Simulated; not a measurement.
# Fe2O4, r2SCAN +U: a self-consistent calculation at fixed positions

Program: an electronic-structure code (development build), plane waves with its own PAW datasets. The cell is a known structure type with other elements put in, at an estimated volume. It was generated, and needn't be a real material.

## Input

Lengths are in Å, energies in eV and positions fractional. Keys for the starting density, mixing and convergence are left out.

```yaml
crystal:
  lattice:
    - [4.49838952, 0.0, 0.0]
    - [0.0, 4.49838952, 0.0]
    - [0.0, 0.0, 2.95702389]
  atoms:
    - { symbol: Fe, position: [0.0, 0.0, 0.0], spin: 4.0 }
    - { symbol: Fe, position: [0.5, 0.5, 0.5], spin: 4.0 }
    - { symbol: O, position: [0.304, 0.304, 0.0] }
    - { symbol: O, position: [0.696, 0.696, 0.0] }
    - { symbol: O, position: [0.804, 0.196, 0.5] }
    - { symbol: O, position: [0.196, 0.804, 0.5] }
kpoints:
  mp_grid: { grid: [4, 4, 6], shift: [0.0, 0.0, 0.5] }
magnetization:
  spin_polarized: true
scf:
  occupations: { method: gaussian, width: 0.0155 }
hamiltonian:
  pseudopotentials: { kind: paw }
  xc: r2scan
  hubbard:
    projectors: all-electron-ortho-atomic
    sites: [{ species: Fe, l: d, u_eff: 5.96 }]
basis:
  ecutwfc: 500
```

## Result

- Free energy: -11237.9695 eV per cell, -1872.9949 eV per atom (its zero depends on the PAW datasets)
- Energy extrapolated to zero smearing: -11237.9695 eV per cell
- Valence electrons: 56
- k-points at the start of the run: 18
- Spin: collinear
- Total spin moment of the cell: about 8.0 μB

Electrons near each atom are the smooth valence density's integral over a sphere (radii in Å: Fe 1.40, O 0.95). The spheres may overlap, only waves up to 11 Å⁻¹ are summed, and the values aren't ionic charges. The spin moments are the program's own, from other spheres that don't overlap.

| Atom | Electrons | Spin moment, μB |
|---|---|---|
| Fe 1 | 16.26 | 3.83 |
| Fe 2 | 16.26 | 3.83 |
| O 3 | 5.72 | -0.08 |
| O 4 | 5.72 | -0.08 |
| O 5 | 5.72 | -0.08 |
| O 6 | 5.72 | -0.08 |

Long-wave Fourier components of the smooth valence density, as its integral over the cell times exp(-iG·r), in electrons:

| h k l | d, Å | Re | Im |
|---|---|---|---|
| 1 1 0 | 3.181 | 24.7 | 0.00 |
| 1 -1 0 | 3.181 | 24.7 | 0.00 |
| 0 1 1 | 2.471 | 14.5 | 0.00 |
| 0 1 -1 | 2.471 | 14.5 | 0.00 |
| 1 0 1 | 2.471 | 14.5 | 0.00 |
| 1 0 -1 | 2.471 | 14.5 | 0.00 |
| 0 2 0 | 2.249 | 7.54 | 0.00 |
| 2 0 0 | 2.249 | 7.54 | 0.00 |
| 1 1 1 | 2.166 | -12.0 | 0.00 |
| 1 1 -1 | 2.166 | -12.0 | 0.00 |
| 1 -1 1 | 2.166 | 12.0 | 0.00 |
| 1 -1 -1 | 2.166 | 12.0 | 0.00 |
| 1 2 0 | 2.012 | 7.26 | 0.00 |
| 1 -2 0 | 2.012 | -7.26 | 0.00 |

This state isn't known to be the ground state.
